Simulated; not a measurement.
# Na6SMn, a composed functional: a self-consistent calculation at fixed positions

Program: an electronic-structure code (development build), plane waves with its own PAW datasets. The system is an isolated atom, molecule or cluster in a periodic box.

## Input

Lengths are in Å, energies in eV and positions fractional. Keys for the starting density, mixing and convergence are left out.

```yaml
crystal:
  lattice:
    - [16.410915, 0.0, 0.0]
    - [0.0, 16.410915, 0.0]
    - [0.0, 0.0, 16.410915]
  atoms:
    - { symbol: Na, position: [0.30159267, 0.5, 0.559847516], spin: 0.6 }
    - { symbol: S, position: [0.5, 0.439381607, 0.400942042], spin: 0.6 }
    - { symbol: Na, position: [0.5, 0.5, 0.301884085], spin: 0.6 }
    - { symbol: Na, position: [0.5, 0.5, 0.5], spin: 0.6 }
    - { symbol: Na, position: [0.400796335, 0.36724572, 0.400942042], spin: 0.6 }
    - { symbol: Na, position: [0.599203665, 0.36724572, 0.400942042], spin: 0.6 }
    - { symbol: Na, position: [0.69840733, 0.5, 0.559847516], spin: 0.6 }
    - { symbol: Mn, position: [0.5, 0.651545982, 0.529923758], spin: 1.0 }
kpoints:
  mp_grid: { grid: [1, 1, 1], shift: [0.0, 0.0, 0.0] }
magnetization:
  spin_polarized: true
scf:
  occupations: { method: gaussian, width: 0.0576 }
  lower_state_search: "off"
hamiltonian:
  pseudopotentials: { kind: paw }
  xc: { exchange: r2scan, correlation: pbesol }
total_charge: 1
basis:
  ecutwfc: 500
```

## Result

- Free energy: -13746.0105 eV per cell, -1718.2513 eV per atom (its zero depends on the PAW datasets)
- Valence electrons: 74
- Spin: collinear
- Total spin moment of the cell: about 6.0 μB

Electrons near each atom are the smooth valence density's integral over a sphere (radii in Å: Na 1.40, S 1.32, Mn 1.40). The spheres may overlap, only waves up to 11 Å⁻¹ are summed, and the values aren't ionic charges. The spin moments are the program's own, from other spheres that don't overlap.

| Atom | Electrons | Spin moment, μB |
|---|---|---|
| Na 1 | 8.14 | 0.09 |
| S 2 | 6.06 | 0.01 |
| Na 3 | 8.87 | 0.00 |
| Na 4 | 9.02 | -0.01 |
| Na 5 | 8.71 | 0.01 |
| Na 6 | 8.71 | 0.01 |
| Na 7 | 8.14 | 0.09 |
| Mn 8 | 13.67 | 4.37 |

Long-wave Fourier components of the smooth valence density, as its integral over the cell times exp(-iG·r), in electrons:

| h k l | d, Å | Re | Im |
|---|---|---|---|
| 0 0 1 | 16.411 | -61.5 | -12.5 |
| 0 1 0 | 16.411 | -60.7 | -3.08 |
| 1 0 0 | 16.411 | -57.9 | 0.00 |
| 0 1 1 | 11.604 | 39.0 | 10.6 |
| 0 1 -1 | 11.604 | 60.6 | -9.61 |
| 1 0 1 | 11.604 | 47.1 | 14.6 |
| 1 0 -1 | 11.604 | 47.1 | -14.6 |
| 1 1 0 | 11.604 | 46.1 | 0.63 |
| 1 -1 0 | 11.604 | 46.1 | -0.63 |
| 1 1 1 | 9.475 | -27.3 | -11.3 |
| 1 1 -1 | 9.475 | -45.9 | 14.3 |
| 1 -1 1 | 9.475 | -45.9 | -14.3 |
| 1 -1 -1 | 9.475 | -27.3 | 11.3 |
| 0 0 2 | 8.206 | 34.9 | 9.85 |

This state isn't known to be the ground state.
